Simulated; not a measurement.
# O16Te8, RPBE: a self-consistent calculation at fixed positions

Program: an electronic-structure code (development build), plane waves with its own PAW datasets. The cell is a slab in vacuum. It was generated, and needn't be a real material.

## Input

Lengths are in Å, energies in eV and positions fractional. Keys for the starting density, mixing and convergence are left out.

```yaml
crystal:
  lattice:
    - [5.435512, 0.0, 0.0]
    - [0.369248, -7.900188, 0.0]
    - [0.0, 0.0, 18.740293]
  atoms:
    - { symbol: O, position: [0.241912, 0.822227, 0.167187] }
    - { symbol: O, position: [0.247353, 0.810575, 0.41845] }
    - { symbol: O, position: [0.767158, 0.351066, 0.092371] }
    - { symbol: O, position: [0.75523, 0.324437, 0.346889] }
    - { symbol: O, position: [0.742498, 0.821166, 0.168617] }
    - { symbol: O, position: [0.760073, 0.814326, 0.421316] }
    - { symbol: O, position: [0.243981, 0.340068, 0.089453] }
    - { symbol: O, position: [0.265318, 0.325791, 0.349941] }
    - { symbol: O, position: [0.495307, 0.967588, 0.028457] }
    - { symbol: O, position: [0.515028, 0.933885, 0.293508] }
    - { symbol: O, position: [0.486092, 0.451848, 0.226512] }
    - { symbol: O, position: [0.518772, 0.447063, 0.488776] }
    - { symbol: O, position: [0.026108, 0.659558, 0.06578] }
    - { symbol: O, position: [0.002024, 0.664143, 0.310562] }
    - { symbol: O, position: [0.011572, 0.166375, 0.197127] }
    - { symbol: O, position: [0.996422, 0.147099, 0.449108] }
    - { symbol: Te, position: [0.528988, 0.985087, 0.197137] }
    - { symbol: Te, position: [0.492778, 0.953008, 0.447884] }
    - { symbol: Te, position: [0.507841, 0.501809, 0.071885] }
    - { symbol: Te, position: [0.491715, 0.488128, 0.319066] }
    - { symbol: Te, position: [0.994903, 0.354791, 0.164251] }
    - { symbol: Te, position: [0.017319, 0.355495, 0.423426] }
    - { symbol: Te, position: [0.011071, 0.875788, 0.098621] }
    - { symbol: Te, position: [0.017834, 0.850963, 0.362315] }
kpoints:
  mp_grid: { grid: [4, 3, 1], shift: [0.0, 0.0, 0.0] }
magnetization:
  spin_polarized: false
scf:
  occupations: { method: fermi_dirac }
  lower_state_search: "off"
hamiltonian:
  pseudopotentials: { kind: paw }
  xc: rpbe
basis:
  ecutwfc: 420
```

## Result

- Free energy: -64985.2682 eV per cell, -2707.7195 eV per atom (its zero depends on the PAW datasets)
- Energy extrapolated to zero smearing: -64984.8896 eV per cell
- Valence electrons: 224
- k-points at the start of the run: 7
- Spin: not polarised

Electrons near each atom are the smooth valence density's integral over a sphere (radii in Å: O 0.95, Te 1.40). The spheres may overlap, only waves up to 11 Å⁻¹ are summed, and the values aren't ionic charges.

| Atom | Electrons |
|---|---|
| O 1 | 5.75 |
| O 2 | 6.09 |
| O 3 | 5.91 |
| O 4 | 5.71 |
| O 5 | 5.85 |
| O 6 | 5.92 |
| O 7 | 5.72 |
| O 8 | 5.80 |
| O 9 | 5.24 |
| O 10 | 5.66 |
| O 11 | 5.76 |
| O 12 | 5.24 |
| O 13 | 5.69 |
| O 14 | 5.74 |
| O 15 | 5.97 |
| O 16 | 5.79 |
| Te 17 | 14.70 |
| Te 18 | 14.46 |
| Te 19 | 14.23 |
| Te 20 | 14.82 |
| Te 21 | 15.55 |
| Te 22 | 14.75 |
| Te 23 | 14.74 |
| Te 24 | 15.79 |

Long-wave Fourier components of the smooth valence density, as its integral over the cell times exp(-iG·r), in electrons:

| h k l | d, Å | Re | Im |
|---|---|---|---|
| 0 0 1 | 18.740 | -8.18 | -143 |
| 0 0 2 | 9.370 | 5.32 | -0.65 |
| 0 1 0 | 7.900 | -1.66 | 4.95 |
| 0 1 1 | 7.280 | -4.85 | 5.14 |
| 0 1 -1 | 7.280 | -11.0 | 1.59 |
| 0 0 3 | 6.247 | -13.0 | -72.3 |
| 0 1 2 | 6.040 | -2.19 | 3.55 |
| 0 1 -2 | 6.040 | 4.29 | -0.12 |
| 1 0 0 | 5.430 | 0.83 | -2.39 |
| 1 0 1 | 5.215 | -0.79 | -1.84 |
| 1 0 -1 | 5.215 | 1.00 | 4.85 |
| 0 1 3 | 4.900 | -14.2 | 14.2 |
| 0 1 -3 | 4.900 | -25.8 | 9.89 |
| 1 0 2 | 4.698 | 6.15 | -3.48 |

This state isn't known to be the ground state.
